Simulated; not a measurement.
# Er2PtSi4In6, r2SCAN: a self-consistent calculation at fixed positions

Program: an electronic-structure code (development build), plane waves with its own PAW datasets. The cell is a known structure type with other elements put in, at an estimated volume. It was generated, and needn't be a real material.

## Input

Lengths are in Å, energies in eV and positions fractional. Keys for the starting density, mixing and convergence are left out.

```yaml
crystal:
  lattice:
    - [4.533773, 0.0, 0.0]
    - [-2.266886, 3.926365, 0.0]
    - [-2.266886, 1.308785, 18.534627]
  atoms:
    - { symbol: Er, position: [0.4336, 0.5664, 0.3009] }
    - { symbol: Er, position: [0.5664, 0.4336, 0.6991] }
    - { symbol: Pt, position: [0.0, 0.0, 0.0] }
    - { symbol: Si, position: [0.13524, 0.86476, 0.40572] }
    - { symbol: Si, position: [0.86476, 0.13524, 0.59428] }
    - { symbol: Si, position: [0.7335, 0.2665, 0.2004] }
    - { symbol: Si, position: [0.2665, 0.7335, 0.7996] }
    - { symbol: In, position: [0.8149, 0.1851, 0.4446] }
    - { symbol: In, position: [0.1851, 0.8149, 0.5554] }
    - { symbol: In, position: [0.68168, 0.31832, 0.04494] }
    - { symbol: In, position: [0.31832, 0.68168, 0.95506] }
    - { symbol: In, position: [0.04966, 0.95034, 0.14898] }
    - { symbol: In, position: [0.95034, 0.04966, 0.85102] }
kpoints:
  mp_grid: { grid: [5, 5, 1], shift: [0.5, 0.5, 0.0] }
magnetization:
  spin_polarized: false
scf:
  occupations: { method: cold, width: 0.0308 }
hamiltonian:
  pseudopotentials: { kind: paw }
  xc: r2scan
basis:
  ecutwfc: 500
```

## Result

- Free energy: -72960.5234 eV per cell, -5612.3480 eV per atom (its zero depends on the PAW datasets)
- Energy extrapolated to zero smearing: -72960.5211 eV per cell
- Valence electrons: 156
- k-points at the start of the run: 9
- Spin: not polarised

Electrons near each atom are the smooth valence density's integral over a sphere (radii in Å: Er 1.40, Pt 1.40, Si 1.40, In 1.40). The spheres may overlap, only waves up to 11 Å⁻¹ are summed, and the values aren't ionic charges.

| Atom | Electrons |
|---|---|
| Er 1 | 19.83 |
| Er 2 | 19.83 |
| Pt 3 | 17.17 |
| Si 4 | 3.24 |
| Si 5 | 3.24 |
| Si 6 | 3.17 |
| Si 7 | 3.17 |
| In 8 | 11.48 |
| In 9 | 11.48 |
| In 10 | 11.52 |
| In 11 | 11.52 |
| In 12 | 11.45 |
| In 13 | 11.45 |

Long-wave Fourier components of the smooth valence density, as its integral over the cell times exp(-iG·r), in electrons:

| h k l | d, Å | Re | Im |
|---|---|---|---|
| 0 0 1 | 18.535 | 15.7 | 0.00 |
| 0 0 2 | 9.267 | 12.5 | 0.00 |
| 0 0 3 | 6.178 | 26.6 | 0.00 |
| 0 0 4 | 4.634 | 18.5 | 0.00 |
| 0 1 0 | 3.917 | 2.12 | 0.00 |
| 1 0 0 | 3.917 | 2.12 | 0.00 |
| 1 -1 -1 | 3.917 | 2.09 | 0.00 |
| 0 1 1 | 3.888 | 21.8 | 0.00 |
| 1 0 -1 | 3.888 | 21.8 | 0.00 |
| 1 -1 0 | 3.888 | 21.7 | 0.00 |
| 0 1 -1 | 3.779 | 11.7 | 0.00 |
| 1 0 1 | 3.779 | 11.7 | 0.00 |
| 1 -1 -2 | 3.779 | 11.7 | 0.00 |
| 0 0 5 | 3.707 | -7.54 | 0.00 |

This state isn't known to be the ground state.
